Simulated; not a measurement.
# Lu2Si2O7, BLYP: a self-consistent calculation at fixed positions

Program: an electronic-structure code (development build), plane waves with its own PAW datasets. The cell matches entry 8100597 of the Crystallography Open Database, at 0.970 times its volume per atom.

## Input

Lengths are in Å, energies in eV and positions fractional. Keys for the starting density, mixing and convergence are left out.

```yaml
crystal:
  lattice:
    - [3.347096, 4.373202, 0.0]
    - [3.347096, -4.373202, 0.0]
    - [0.968915, 0.0, -4.562306]
  atoms:
    - { symbol: Lu, position: [0.30718, 0.69282, 0.0] }
    - { symbol: Lu, position: [0.69282, 0.30718, 0.0] }
    - { symbol: Si, position: [0.2196, 0.2196, 0.5879] }
    - { symbol: Si, position: [0.7804, 0.7804, 0.4121] }
    - { symbol: O, position: [0.0, 0.0, 0.5] }
    - { symbol: O, position: [0.3832, 0.3832, 0.2844] }
    - { symbol: O, position: [0.6168, 0.6168, 0.7156] }
    - { symbol: O, position: [0.3877, 0.0857, 0.78] }
    - { symbol: O, position: [0.9143, 0.6123, 0.22] }
    - { symbol: O, position: [0.6123, 0.9143, 0.22] }
    - { symbol: O, position: [0.0857, 0.3877, 0.78] }
kpoints:
  mp_grid: { grid: [4, 4, 4], shift: [0.0, 0.0, 0.0] }
magnetization:
  spin_polarized: false
scf:
  occupations: { method: fermi_dirac, width: 0.0142 }
  lower_state_search: "off"
hamiltonian:
  pseudopotentials: { kind: paw }
  xc: blyp
basis:
  ecutwfc: 420
```

## Result

- Free energy: -34794.7845 eV per cell, -3163.1622 eV per atom (its zero depends on the PAW datasets)
- Energy extrapolated to zero smearing: -34794.7845 eV per cell
- Valence electrons: 100
- k-points at the start of the run: 24
- Spin: not polarised

Electrons near each atom are the smooth valence density's integral over a sphere (radii in Å: Lu 1.40, Si 1.40, O 0.95). The spheres may overlap, only waves up to 11 Å⁻¹ are summed, and the values aren't ionic charges.

| Atom | Electrons |
|---|---|
| Lu 1 | 23.14 |
| Lu 2 | 23.14 |
| Si 3 | 7.60 |
| Si 4 | 7.60 |
| O 5 | 6.03 |
| O 6 | 5.95 |
| O 7 | 5.95 |
| O 8 | 5.92 |
| O 9 | 5.92 |
| O 10 | 5.92 |
| O 11 | 5.92 |

Long-wave Fourier components of the smooth valence density, as its integral over the cell times exp(-iG·r), in electrons:

| h k l | d, Å | Re | Im |
|---|---|---|---|
| 0 1 0 | 5.242 | -15.9 | 0.00 |
| 1 0 0 | 5.242 | -15.9 | 0.00 |
| 0 0 1 | 4.562 | 34.1 | 0.00 |
| 1 -1 0 | 4.373 | -17.5 | 0.00 |
| 0 1 1 | 3.765 | -10.7 | 0.00 |
| 1 0 1 | 3.765 | -10.7 | 0.00 |
| 1 1 0 | 3.274 | 20.6 | 0.00 |
| 0 1 -1 | 3.189 | -21.6 | 0.00 |
| 1 0 -1 | 3.189 | -21.6 | 0.00 |
| 1 -1 1 | 3.157 | -36.3 | 0.00 |
| 1 -1 -1 | 3.157 | -36.3 | 0.00 |
| 1 1 1 | 2.968 | 39.7 | 0.00 |
| 1 -2 0 | 2.663 | 25.1 | 0.00 |
| 2 -1 0 | 2.663 | 25.1 | 0.00 |

This state isn't known to be the ground state.
